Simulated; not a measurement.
# Cu6H6, r2SCAN +U: a self-consistent calculation at fixed positions

Program: an electronic-structure code (development build), plane waves with its own PAW datasets. The cell is a slab in vacuum. It was generated, and needn't be a real material.

## Input

Lengths are in Å, energies in eV and positions fractional. Keys for the starting density, mixing and convergence are left out.

```yaml
crystal:
  lattice:
    - [2.978081, 0.0, 0.0]
    - [1.498451, -2.567164, 0.0]
    - [0.0, 0.0, 29.43437739]
  atoms:
    - { symbol: Cu, position: [0.277905, 0.385691, 0.38359926] }
    - { symbol: Cu, position: [0.379402, 0.353988, 0.54635599] }
    - { symbol: Cu, position: [0.392115, 0.283136, 0.71122202] }
    - { symbol: Cu, position: [0.681955, 0.656896, 0.30723051] }
    - { symbol: Cu, position: [0.731957, 0.672051, 0.46823657] }
    - { symbol: Cu, position: [0.671913, 0.692844, 0.63197307] }
    - { symbol: H, position: [0.333701, 0.319271, 0.28877798] }
    - { symbol: H, position: [0.348661, 0.322382, 0.45943043] }
    - { symbol: H, position: [0.328448, 0.312105, 0.6076348] }
    - { symbol: H, position: [0.631734, 0.718473, 0.37796103] }
    - { symbol: H, position: [0.734119, 0.622157, 0.52191524] }
    - { symbol: H, position: [0.736096, 0.665515, 0.69401095] }
kpoints:
  mp_grid: { grid: [7, 7, 1], shift: [0.0, 0.5, 0.0] }
magnetization:
  spin_polarized: true
scf:
  occupations: { method: fermi_dirac, width: 0.0329 }
hamiltonian:
  pseudopotentials: { kind: paw }
  xc: r2scan
  hubbard:
    projectors: all-electron-ortho-atomic
    sites: [{ species: Cu, l: d, u_eff: 1.7 }]
efield:
  axis: 3
  dipole_correction: true
basis:
  ecutwfc: 500
```

## Result

- Free energy: -39878.8552 eV per cell, -3323.2379 eV per atom (its zero depends on the PAW datasets)
- Energy extrapolated to zero smearing: -39878.8542 eV per cell
- Valence electrons: 120
- k-points at the start of the run: 25
- Spin: collinear, with every site's spin moment under 0.01 μB

Electrons near each atom are the smooth valence density's integral over a sphere (radii in Å: Cu 1.40, H 0.66). The spheres may overlap, only waves up to 11 Å⁻¹ are summed, and the values aren't ionic charges.

| Atom | Electrons |
|---|---|
| Cu 1 | 18.51 |
| Cu 2 | 18.40 |
| Cu 3 | 18.35 |
| Cu 4 | 18.37 |
| Cu 5 | 18.71 |
| Cu 6 | 18.41 |
| H 7 | 0.67 |
| H 8 | 0.71 |
| H 9 | 0.67 |
| H 10 | 0.71 |
| H 11 | 0.72 |
| H 12 | 0.70 |

Long-wave Fourier components of the smooth valence density, as the integral over the cell of the density times exp(-iG·r), in electrons:

| h k l | d, Å | Re | Im |
|---|---|---|---|
| 0 0 1 | 29.434 | -78.8 | 3.43 |
| 0 0 2 | 14.717 | 3.08 | 0.56 |
| 0 0 3 | 9.812 | 27.8 | -4.90 |
| 0 0 4 | 7.359 | -2.97 | 0.53 |
| 0 0 5 | 5.887 | -21.5 | 6.11 |
| 0 0 6 | 4.906 | 10.2 | -3.18 |
| 0 0 7 | 4.205 | 9.84 | -4.86 |
| 0 0 8 | 3.679 | -2.96 | 2.85 |
| 0 0 9 | 3.271 | -16.2 | 7.78 |
| 0 0 10 | 2.943 | 6.74 | -5.78 |
| 0 0 11 | 2.676 | 34.2 | -18.2 |
| 1 1 0 | 2.580 | -44.0 | 7.99 |
| 1 0 0 | 2.572 | -37.5 | 6.65 |
| 1 1 1 | 2.570 | 16.7 | -5.52 |

This state isn't known to be the ground state.
